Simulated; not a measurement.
# Na2Zn2As2, r2SCAN: a self-consistent calculation at fixed positions

Program: an electronic-structure code (development build), plane waves with its own PAW datasets. The cell is a known structure type with other elements put in, at an estimated volume. It was generated, and needn't be a real material.

## Input

Lengths are in Å, energies in eV and positions fractional. Keys for the starting density, mixing and convergence are left out.

```yaml
crystal:
  lattice:
    - [4.0593, 0.0, 0.0]
    - [-2.02965, 3.515461, 0.0]
    - [0.0, 0.0, 9.38825]
  atoms:
    - { symbol: Na, position: [0.0, 0.0, 0.0] }
    - { symbol: Na, position: [0.0, 0.0, 0.5] }
    - { symbol: Zn, position: [0.3333, 0.6667, 0.75] }
    - { symbol: Zn, position: [0.6666, 0.3333, 0.25] }
    - { symbol: As, position: [0.3333, 0.6667, 0.25] }
    - { symbol: As, position: [0.6666, 0.3333, 0.75] }
kpoints:
  mp_grid: { grid: [5, 5, 2], shift: [0.0, 0.0, 0.0] }
magnetization:
  spin_polarized: false
scf:
  occupations: { method: fermi_dirac, width: 0.0375 }
  lower_state_search: "off"
hamiltonian:
  pseudopotentials: { kind: paw }
  xc: r2scan
basis:
  ecutwfc: 500
```

## Result

- Free energy: -19360.7546 eV per cell, -3226.7924 eV per atom (its zero depends on the PAW datasets)
- Energy extrapolated to zero smearing: -19360.7546 eV per cell
- Valence electrons: 72
- k-points at the start of the run: 18
- Spin: not polarised

Electrons near each atom are the smooth valence density's integral over a sphere (radii in Å: Na 1.40, Zn 1.40, As 1.40). The spheres may overlap, only waves up to 11 Å⁻¹ are summed, and the values aren't ionic charges.

| Atom | Electrons |
|---|---|
| Na 1 | 8.18 |
| Na 2 | 8.18 |
| Zn 3 | 11.52 |
| Zn 4 | 11.52 |
| As 5 | 14.28 |
| As 6 | 14.28 |

Long-wave Fourier components of the smooth valence density, as the integral over the cell of the density times exp(-iG·r), in electrons:

| h k l | d, Å | Re | Im |
|---|---|---|---|
| 0 0 2 | 4.694 | -30.3 | 0.00 |
| 0 1 0 | 3.515 | -6.20 | 0.00 |
| 1 0 0 | 3.515 | -6.21 | -0.01 |
| 1 -1 0 | 3.515 | -6.21 | -0.01 |
| 0 1 1 | 3.292 | 3.33 | 0.00 |
| 0 1 -1 | 3.292 | -3.33 | 0.00 |
| 1 0 1 | 3.292 | -3.33 | 0.00 |
| 1 0 -1 | 3.292 | 3.33 | 0.00 |
| 1 -1 1 | 3.292 | 3.33 | 0.00 |
| 1 -1 -1 | 3.292 | -3.33 | 0.00 |
| 0 1 2 | 2.814 | 30.7 | 0.00 |
| 0 1 -2 | 2.814 | 30.7 | 0.00 |
| 1 0 2 | 2.814 | 30.7 | 0.01 |
| 1 0 -2 | 2.814 | 30.7 | 0.01 |

This state isn't known to be the ground state.
